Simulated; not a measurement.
# Ba3Cl4B4F16, LDA: a self-consistent calculation at fixed positions

Program: an electronic-structure code (development build), plane waves with its own PAW datasets. The cell is a crystal's, with a point defect. It was generated, and needn't be a real material.

## Input

Lengths are in Å, energies in eV and positions fractional. Keys for the starting density, mixing and convergence are left out.

```yaml
crystal:
  lattice:
    - [5.246433, 0.016967, -0.01228]
    - [0.030348, 9.379335, -0.064921]
    - [-0.022239, -0.065733, 9.476529]
  atoms:
    - { symbol: Ba, position: [0.996853, 0.696642, 0.484918] }
    - { symbol: Ba, position: [0.005285, 0.702513, 0.992008] }
    - { symbol: Ba, position: [0.51701, 0.290982, 0.235146] }
    - { symbol: Cl, position: [0.502841, 0.519422, 0.492393] }
    - { symbol: Cl, position: [0.502195, 0.519352, 0.996178] }
    - { symbol: Cl, position: [0.988412, 0.472213, 0.235468] }
    - { symbol: Cl, position: [0.993804, 0.478325, 0.753162] }
    - { symbol: B, position: [0.491843, 0.860971, 0.200225] }
    - { symbol: B, position: [0.487258, 0.869564, 0.700038] }
    - { symbol: B, position: [0.995308, 0.130017, 0.453009] }
    - { symbol: B, position: [0.9934, 0.136785, 0.961167] }
    - { symbol: F, position: [0.499473, 0.857964, 0.055822] }
    - { symbol: F, position: [0.49725, 0.855324, 0.551471] }
    - { symbol: F, position: [0.006252, 0.140764, 0.302146] }
    - { symbol: F, position: [0.994849, 0.144421, 0.798042] }
    - { symbol: F, position: [0.286771, 0.798723, 0.23156] }
    - { symbol: F, position: [0.287927, 0.793092, 0.737122] }
    - { symbol: F, position: [0.222375, 0.203057, 0.488163] }
    - { symbol: F, position: [0.233405, 0.198677, 0.995317] }
    - { symbol: F, position: [0.71164, 0.800131, 0.241664] }
    - { symbol: F, position: [0.72214, 0.803692, 0.73598] }
    - { symbol: F, position: [0.786816, 0.198212, 0.482971] }
    - { symbol: F, position: [0.767532, 0.217702, 0.991652] }
    - { symbol: F, position: [0.508915, 0.017418, 0.240258] }
    - { symbol: F, position: [0.502986, 0.010714, 0.734401] }
    - { symbol: F, position: [0.985445, 0.985083, 0.48243] }
    - { symbol: F, position: [0.008114, 0.994527, 0.979494] }
kpoints:
  mp_grid: { grid: [4, 2, 2], shift: [0.0, 0.0, 0.0] }
magnetization:
  spin_polarized: false
scf:
  occupations: { method: fermi_dirac }
  lower_state_search: "off"
hamiltonian:
  pseudopotentials: { kind: paw }
  xc: lda
total_charge: 2
basis:
  ecutwfc: 420
```

## Result

- Free energy: -34844.0128 eV per cell, -1290.5190 eV per atom (its zero depends on the PAW datasets)
- Energy extrapolated to zero smearing: -34843.5989 eV per cell
- Valence electrons: 180
- k-points at the start of the run: 12
- Spin: not polarised

Electrons near each atom are the smooth valence density's integral over a sphere (radii in Å: Ba 1.40, Cl 1.28, B 1.15, F 0.96). The spheres may overlap, only waves up to 11 Å⁻¹ are summed, and the values aren't ionic charges.

| Atom | Electrons |
|---|---|
| Ba 1 | 7.25 |
| Ba 2 | 7.25 |
| Ba 3 | 7.27 |
| Cl 4 | 5.94 |
| Cl 5 | 5.93 |
| Cl 6 | 6.04 |
| Cl 7 | 5.81 |
| B 8 | 6.88 |
| B 9 | 6.55 |
| B 10 | 6.48 |
| B 11 | 5.51 |
| F 12 | 6.82 |
| F 13 | 6.76 |
| F 14 | 6.74 |
| F 15 | 6.55 |
| F 16 | 6.91 |
| F 17 | 6.85 |
| F 18 | 6.73 |
| F 19 | 6.74 |
| F 20 | 6.85 |
| F 21 | 6.78 |
| F 22 | 6.85 |
| F 23 | 6.74 |
| F 24 | 6.71 |
| F 25 | 6.73 |
| F 26 | 6.78 |
| F 27 | 6.81 |

Long-wave Fourier components of the smooth valence density, as its integral over the cell times exp(-iG·r), in electrons:

| h k l | d, Å | Re | Im |
|---|---|---|---|
| 0 0 1 | 9.476 | 1.10 | -9.86 |
| 0 1 0 | 9.379 | 34.3 | 7.00 |
| 0 1 -1 | 6.712 | 6.15 | -3.11 |
| 0 1 1 | 6.620 | -9.37 | 0.43 |
| 1 0 0 | 5.246 | 4.57 | 1.90 |
| 0 0 2 | 4.738 | 5.84 | -0.12 |
| 0 2 0 | 4.689 | -18.3 | -3.20 |
| 1 0 -1 | 4.599 | -1.88 | -7.24 |
| 1 1 0 | 4.591 | -1.50 | -18.6 |
| 1 0 1 | 4.581 | -0.24 | 4.74 |
| 1 -1 0 | 4.566 | -3.87 | 17.7 |
| 0 1 -2 | 4.253 | -21.4 | -15.5 |
| 0 2 -1 | 4.226 | -3.16 | -3.88 |
| 0 1 2 | 4.205 | 15.6 | -15.6 |

This state isn't known to be the ground state.
